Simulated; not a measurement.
# Sn2Be2Cl3, r2SCAN: a self-consistent calculation at fixed positions

Program: an electronic-structure code (development build), plane waves with its own PAW datasets. The cell is a known structure type with other elements put in, at an estimated volume. It was generated, and needn't be a real material.

## Input

Lengths are in Å, energies in eV and positions fractional. Keys for the starting density, mixing and convergence are left out.

```yaml
crystal:
  lattice:
    - [0.0, 0.0, 4.629726]
    - [4.181175, 0.0, 0.0]
    - [2.090587, 9.268349, -2.314863]
  atoms:
    - { symbol: Sn, position: [0.3584, 0.6416, 0.7168] }
    - { symbol: Sn, position: [0.6416, 0.3584, 0.2832] }
    - { symbol: Be, position: [0.4351, 0.0649, 0.8702] }
    - { symbol: Be, position: [0.5649, 0.9351, 0.1298] }
    - { symbol: Cl, position: [0.0, 0.5, 0.0] }
    - { symbol: Cl, position: [0.1832, 0.8168, 0.3664] }
    - { symbol: Cl, position: [0.8168, 0.1832, 0.6336] }
kpoints:
  mp_grid: { grid: [4, 5, 2], shift: [0.0, 0.5, 0.0] }
magnetization:
  spin_polarized: false
scf:
  occupations: { method: gaussian, width: 0.2582 }
  lower_state_search: "off"
hamiltonian:
  pseudopotentials: { kind: paw }
  xc: r2scan
basis:
  ecutwfc: 500
```

## Result

- Free energy: -15513.4366 eV per cell, -2216.2052 eV per atom (its zero depends on the PAW datasets)
- Energy extrapolated to zero smearing: -15513.3697 eV per cell
- Valence electrons: 53
- k-points at the start of the run: 22
- Spin: not polarised

Electrons near each atom are the smooth valence density's integral over a sphere (radii in Å: Sn 1.40, Be 1.31, Cl 1.28). The spheres may overlap, only waves up to 11 Å⁻¹ are summed, and the values aren't ionic charges.

| Atom | Electrons |
|---|---|
| Sn 1 | 11.98 |
| Sn 2 | 11.98 |
| Be 3 | 1.42 |
| Be 4 | 1.42 |
| Cl 5 | 6.10 |
| Cl 6 | 6.13 |
| Cl 7 | 6.13 |

Long-wave Fourier components of the smooth valence density, as its integral over the cell times exp(-iG·r), in electrons:

| h k l | d, Å | Re | Im |
|---|---|---|---|
| 0 0 1 | 9.268 | -5.16 | 0.00 |
| 0 0 2 | 4.634 | -15.4 | 0.00 |
| 1 0 0 | 4.492 | -5.82 | 0.00 |
| 1 0 -1 | 4.492 | -5.82 | 0.00 |
| 0 1 0 | 4.079 | -11.7 | 0.00 |
| 0 1 1 | 4.079 | -11.7 | 0.00 |
| 1 0 1 | 3.705 | 12.3 | 0.00 |
| 1 0 -2 | 3.705 | 12.3 | 0.00 |
| 0 1 2 | 3.463 | 4.04 | 0.00 |
| 0 1 -1 | 3.463 | 4.04 | 0.00 |
| 1 1 0 | 3.103 | 19.2 | 0.00 |
| 1 -1 -1 | 3.103 | 19.2 | 0.00 |
| 0 0 3 | 3.089 | 18.5 | 0.00 |
| 1 -1 0 | 2.942 | -11.8 | 0.00 |

This state isn't known to be the ground state.
